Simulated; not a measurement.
# CoO3Ca2, PBEsol +U: a self-consistent calculation at fixed positions

Program: an electronic-structure code (development build), plane waves with its own PAW datasets. The cell is strained, with displaced atoms. It was generated, and needn't be a real material.

## Input

Lengths are in Å, energies in eV and positions fractional. Keys for the starting density, mixing and convergence are left out.

```yaml
crystal:
  lattice:
    - [2.389456, 2.271491, -0.017516]
    - [2.374211, -2.255323, 0.019071]
    - [1.509608, 0.091296, -10.640958]
  symmetry: { detect: false, time_reversal: true }
  atoms:
    - { symbol: Co, position: [0.70297, 0.6445, 0.503448], spin: 3.0 }
    - { symbol: O, position: [0.168918, 0.222008, 0.501608] }
    - { symbol: O, position: [0.864328, 0.818911, 0.324559] }
    - { symbol: Ca, position: [0.305725, 0.30648, 0.269229] }
    - { symbol: Ca, position: [0.202921, 0.192864, 0.703634] }
    - { symbol: O, position: [0.699455, 0.737709, 0.670087] }
kpoints:
  mp_grid: { grid: [6, 6, 2], shift: [0.0, 0.0, 0.0] }
magnetization:
  spin_polarized: true
scf:
  occupations: { method: fermi_dirac, width: 0.0353 }
  lower_state_search: "off"
hamiltonian:
  pseudopotentials: { kind: paw }
  xc: pbesol
  hubbard:
    projectors: all-electron-ortho-atomic
    sites: [{ l: d, u_eff: 5.96, site: 0 }]
    double_counting: amf
basis:
  ecutwfc: 420
```

## Result

- Free energy: -10369.2127 eV per cell, -1728.2021 eV per atom (its zero depends on the PAW datasets)
- Energy extrapolated to zero smearing: -10369.2114 eV per cell
- Valence electrons: 55
- k-points at the start of the run: 40
- Spin: collinear
- Total spin moment of the cell: about 0.9 μB

Electrons near each atom are the smooth valence density's integral over a sphere (radii in Å: Co 1.39, O 0.95, Ca 1.40). The spheres may overlap, only waves up to 11 Å⁻¹ are summed, and the values aren't ionic charges. The spin moments are the program's own, from other spheres that don't overlap.

| Atom | Electrons | Spin moment, μB |
|---|---|---|
| Co 1 | 16.72 | 0.76 |
| O 2 | 5.59 | -0.06 |
| O 3 | 5.65 | -0.01 |
| Ca 4 | 8.65 | 0.00 |
| Ca 5 | 8.81 | 0.00 |
| O 6 | 5.72 | 0.02 |

Eigenvalues of the Hubbard occupation matrices (spin up; spin down):

- Co 1 3d: 0.14 0.95 0.98 0.99 0.99; 0.08 0.15 0.98 0.99 1.00

Long-wave Fourier components of the smooth valence density, as its integral over the cell times exp(-iG·r), in electrons:

| h k l | d, Å | Re | Im |
|---|---|---|---|
| 0 0 1 | 10.640 | -31.9 | 0.01 |
| 0 0 2 | 5.320 | -0.10 | -3.45 |
| 0 0 3 | 3.547 | -0.91 | 3.44 |
| 1 0 0 | 3.273 | -0.08 | 4.92 |
| 0 1 0 | 3.259 | -5.44 | 3.35 |
| 1 0 1 | 3.229 | -0.59 | -10.0 |
| 0 1 1 | 3.193 | 5.32 | -5.55 |
| 0 1 -1 | 3.044 | 6.51 | -8.81 |
| 1 0 -1 | 3.037 | 1.55 | -8.77 |
| 1 0 2 | 2.934 | -2.26 | 15.3 |
| 0 1 2 | 2.890 | -8.19 | 10.2 |
| 0 1 -2 | 2.679 | -6.42 | 8.70 |
| 1 0 -2 | 2.661 | -1.56 | 10.1 |
| 0 0 4 | 2.660 | 19.5 | 0.99 |

This state isn't known to be the ground state.
